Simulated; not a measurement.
# Li4Se8Zn2Sn2, PBE: a self-consistent calculation at fixed positions

Program: an electronic-structure code (development build), plane waves with its own PAW datasets. The cell is a crystal's, with a point defect. It was generated, and needn't be a real material.

## Input

Lengths are in Å, energies in eV and positions fractional. Keys for the starting density, mixing and convergence are left out.

```yaml
crystal:
  lattice:
    - [6.569901, -0.118102, -0.057672]
    - [-0.124206, 6.697815, -0.025231]
    - [-0.078944, -0.029744, 8.14777]
  atoms:
    - { symbol: Li, position: [0.379923, 0.154142, 0.35756] }
    - { symbol: Li, position: [0.868213, 0.845009, 0.860517] }
    - { symbol: Li, position: [0.37188, 0.6689, 0.095176] }
    - { symbol: Se, position: [0.872732, 0.328646, 0.586623] }
    - { symbol: Zn, position: [0.373699, 0.667549, 0.61118] }
    - { symbol: Zn, position: [0.877345, 0.324393, 0.106255] }
    - { symbol: Sn, position: [0.861541, 0.829378, 0.36126] }
    - { symbol: Sn, position: [0.366959, 0.172431, 0.857326] }
    - { symbol: Se, position: [0.483787, 0.825953, 0.35574] }
    - { symbol: Se, position: [0.997512, 0.187098, 0.854339] }
    - { symbol: Se, position: [0.488636, 0.345996, 0.617882] }
    - { symbol: Se, position: [0.988516, 0.65431, 0.110274] }
    - { symbol: Li, position: [0.483675, 0.831421, 0.855981] }
    - { symbol: Se, position: [0.991182, 0.161936, 0.350263] }
    - { symbol: Se, position: [0.999836, 0.672338, 0.617206] }
    - { symbol: Se, position: [0.502978, 0.333259, 0.113865] }
kpoints:
  mp_grid: { grid: [3, 3, 3], shift: [0.0, 0.5, 0.5] }
magnetization:
  spin_polarized: false
scf:
  occupations: { method: cold, width: 0.1713 }
  lower_state_search: "off"
hamiltonian:
  pseudopotentials: { kind: paw }
  xc: pbe
basis:
  ecutwfc: 420
```

## Result

- Free energy: -63259.9727 eV per cell, -3953.7483 eV per atom (its zero depends on the PAW datasets)
- Energy extrapolated to zero smearing: -63259.9746 eV per cell
- Valence electrons: 192
- k-points at the start of the run: 14
- Spin: not polarised

Electrons near each atom are the smooth valence density's integral over a sphere (radii in Å: Li 1.40, Se 1.40, Zn 1.40, Sn 1.40). The spheres may overlap, only waves up to 11 Å⁻¹ are summed, and the values aren't ionic charges.

| Atom | Electrons |
|---|---|
| Li 1 | 2.97 |
| Li 2 | 2.79 |
| Li 3 | 2.82 |
| Se 4 | 15.13 |
| Zn 5 | 11.42 |
| Zn 6 | 11.52 |
| Sn 7 | 12.50 |
| Sn 8 | 12.52 |
| Se 9 | 15.16 |
| Se 10 | 15.22 |
| Se 11 | 15.23 |
| Se 12 | 15.17 |
| Li 13 | 2.79 |
| Se 14 | 15.27 |
| Se 15 | 15.15 |
| Se 16 | 15.17 |

Long-wave Fourier components of the smooth valence density, as the integral over the cell of the density times exp(-iG·r), in electrons:

| h k l | d, Å | Re | Im |
|---|---|---|---|
| 0 0 1 | 8.147 | -17.2 | -2.51 |
| 0 1 0 | 6.694 | -13.5 | -21.5 |
| 1 0 0 | 6.566 | 20.0 | 8.21 |
| 0 1 -1 | 5.192 | -15.9 | -11.5 |
| 1 0 -1 | 5.159 | -12.5 | -1.86 |
| 0 1 1 | 5.152 | 15.5 | -29.3 |
| 1 0 1 | 5.066 | 16.9 | -8.08 |
| 1 -1 0 | 4.776 | -4.47 | -4.63 |
| 1 1 0 | 4.604 | 8.21 | -2.63 |
| 1 -1 -1 | 4.134 | -3.57 | -15.1 |
| 1 -1 1 | 4.106 | 9.25 | -16.5 |
| 0 0 2 | 4.073 | 1.39 | -20.1 |
| 1 1 -1 | 4.040 | -6.83 | 2.04 |
| 1 1 1 | 3.977 | -11.8 | 9.61 |

This state isn't known to be the ground state.
